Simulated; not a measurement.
# GaLuPd2, ωPBEh: a self-consistent calculation at fixed positions

Program: an electronic-structure code (development build), plane waves with its own PAW datasets. The cell is a known structure type with other elements put in, then strained and with its atoms displaced. It was generated, and needn't be a real material.

## Input

Lengths are in Å, energies in eV and positions fractional. Keys for the starting density, mixing and convergence are left out.

```yaml
crystal:
  lattice:
    - [0.000727, 3.272761, 3.281574]
    - [3.268119, 0.00807, 3.274231]
    - [3.275246, 3.272545, 0.000943]
  atoms:
    - { symbol: Ga, position: [0.556373, 0.498415, 0.456517] }
    - { symbol: Lu, position: [0.959777, 0.017653, 0.985509] }
    - { symbol: Pd, position: [0.17982, 0.344438, 0.269966], spin: 1.0 }
    - { symbol: Pd, position: [0.762544, 0.717961, 0.734018], spin: 1.0 }
kpoints:
  mp_grid: { grid: [3, 3, 3], shift: [0, 0, 0] }
magnetization:
  spin_polarized: true
scf:
  occupations: { method: fermi_dirac, width: 0.0612 }
hamiltonian:
  pseudopotentials: { kind: paw }
  xc: wpbeh
basis:
  ecutwfc: 420
```

## Result

The hybrid ran on the mesh above. Its free energy and density were then corrected to a 5×5×5 mesh, by adding the change that a PBE run showed between the two meshes.

- Free energy: -32455.4563 eV per cell, -8113.8641 eV per atom (its zero depends on the PAW datasets)
- Valence electrons: 74
- k-points at the start of the run: 14
- Spin: collinear, with every site's spin moment under 0.01 μB

Electrons near each atom are the smooth valence density's integral over a sphere (radii in Å: Ga 1.40, Lu 1.40, Pd 1.40). The spheres may overlap, only waves up to 11 Å⁻¹ are summed, and the values aren't ionic charges.

| Atom | Electrons |
|---|---|
| Ga 1 | 12.10 |
| Lu 2 | 23.04 |
| Pd 3 | 17.55 |
| Pd 4 | 17.47 |

Long-wave Fourier components of the smooth valence density, as its integral over the cell times exp(-iG·r), in electrons:

| h k l | d, Å | Re | Im |
|---|---|---|---|
| 1 1 1 | 3.783 | 15.4 | 4.98 |
| 1 0 0 | 3.781 | 16.1 | 9.62 |
| 0 0 1 | 3.781 | 6.35 | -0.94 |
| 0 1 0 | 3.770 | -1.37 | -0.17 |
| 1 1 0 | 3.277 | 2.03 | -0.31 |
| 0 1 1 | 3.271 | 5.86 | 6.83 |
| 1 0 1 | 3.269 | 2.08 | 1.14 |
| 1 0 -1 | 2.318 | 36.9 | 1.05 |
| 2 1 1 | 2.317 | 37.6 | 6.34 |
| 1 1 2 | 2.315 | 38.0 | 5.44 |
| 1 2 1 | 2.313 | 35.9 | -1.91 |
| 0 1 -1 | 2.311 | 38.4 | -8.01 |
| 1 -1 0 | 2.309 | 33.8 | 7.59 |
| 2 1 0 | 1.978 | 4.54 | 8.93 |

This state isn't known to be the ground state.
